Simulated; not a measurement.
# Fe2Si2Lu, r2SCAN with spin-orbit coupling: a self-consistent calculation at fixed positions

Program: an electronic-structure code (development build), plane waves with its own PAW datasets. The cell is a known structure type with other elements put in, at an estimated volume. It was generated, and needn't be a real material.

## Input

Lengths are in Å, energies in eV and positions fractional. Keys for the starting density, mixing and convergence are left out.

```yaml
crystal:
  lattice:
    - [0.0, 3.882976, 0.0]
    - [3.882976, 0.0, 0.0]
    - [1.941488, 1.941488, -5.009454]
  atoms:
    - { symbol: Fe, position: [0.75, 0.25, 0.5], spin: 4, spin_axis: [0.0, 1.0, 0.0] }
    - { symbol: Fe, position: [0.25, 0.75, 0.5], spin: 4, spin_axis: [0.0, 1.0, 0.0] }
    - { symbol: Si, position: [0.375, 0.375, 0.25] }
    - { symbol: Si, position: [0.625, 0.625, 0.75] }
    - { symbol: Lu, position: [0.0, 0.0, 0.0] }
kpoints:
  mp_grid: { grid: [5, 5, 4], shift: [0.0, 0.0, 0.5] }
magnetization:
  noncollinear: true
  spin_orbit: true
scf:
  occupations: { method: methfessel_paxton, width: 0.0832 }
hamiltonian:
  pseudopotentials: { kind: paw_fr }
  xc: r2scan
basis:
  ecutwfc: 500
```

## Result

- Free energy: -24968.4414 eV per cell, -4993.6883 eV per atom (its zero depends on the PAW datasets)
- Energy extrapolated to zero smearing: -24968.4418 eV per cell
- Valence electrons: 65
- k-points at the start of the run: 50
- Spin: spinor wavefunctions
- Total spin moment of the cell: about (0.0, 4.5, 0.0) μB

Electrons near each atom are the smooth valence density's integral over a sphere (radii in Å: Fe 1.40, Si 1.40, Lu 1.40). The spheres may overlap, only waves up to 11 Å⁻¹ are summed, and the values aren't ionic charges. The spin moments are the program's own, under a smooth weight round each atom that overlaps its neighbours', so an atom can show some of a neighbour's spin and they needn't add up to the total.

| Atom | Electrons | Spin moment (x, y, z), μB |
|---|---|---|
| Fe 1 | 16.05 | 0.00, 2.21, 0.00 |
| Fe 2 | 16.05 | 0.00, 2.21, 0.00 |
| Si 3 | 3.89 | 0.00, -0.01, 0.00 |
| Si 4 | 3.89 | 0.00, -0.01, 0.00 |
| Lu 5 | 22.86 | 0.00, 0.01, 0.00 |

Long-wave Fourier components of the smooth valence density, as its integral over the cell times exp(-iG·r), in electrons:

| h k l | d, Å | Re | Im |
|---|---|---|---|
| 0 0 1 | 5.010 | -6.74 | 0.00 |
| 0 1 0 | 3.621 | 16.5 | 0.00 |
| 0 1 1 | 3.621 | 16.5 | 0.00 |
| 1 0 0 | 3.621 | 16.5 | 0.00 |
| 1 0 1 | 3.621 | 16.5 | 0.00 |
| 1 1 1 | 2.746 | -3.84 | 0.00 |
| 1 -1 0 | 2.746 | -3.83 | 0.00 |
| 0 1 2 | 2.532 | 16.2 | 0.00 |
| 0 1 -1 | 2.532 | 16.2 | 0.00 |
| 1 0 2 | 2.532 | 16.2 | 0.00 |
| 1 0 -1 | 2.532 | 16.2 | 0.00 |
| 0 0 2 | 2.505 | 34.3 | 0.00 |
| 1 1 0 | 2.408 | 34.5 | 0.00 |
| 1 1 2 | 2.408 | 34.5 | 0.00 |

This state isn't known to be the ground state.
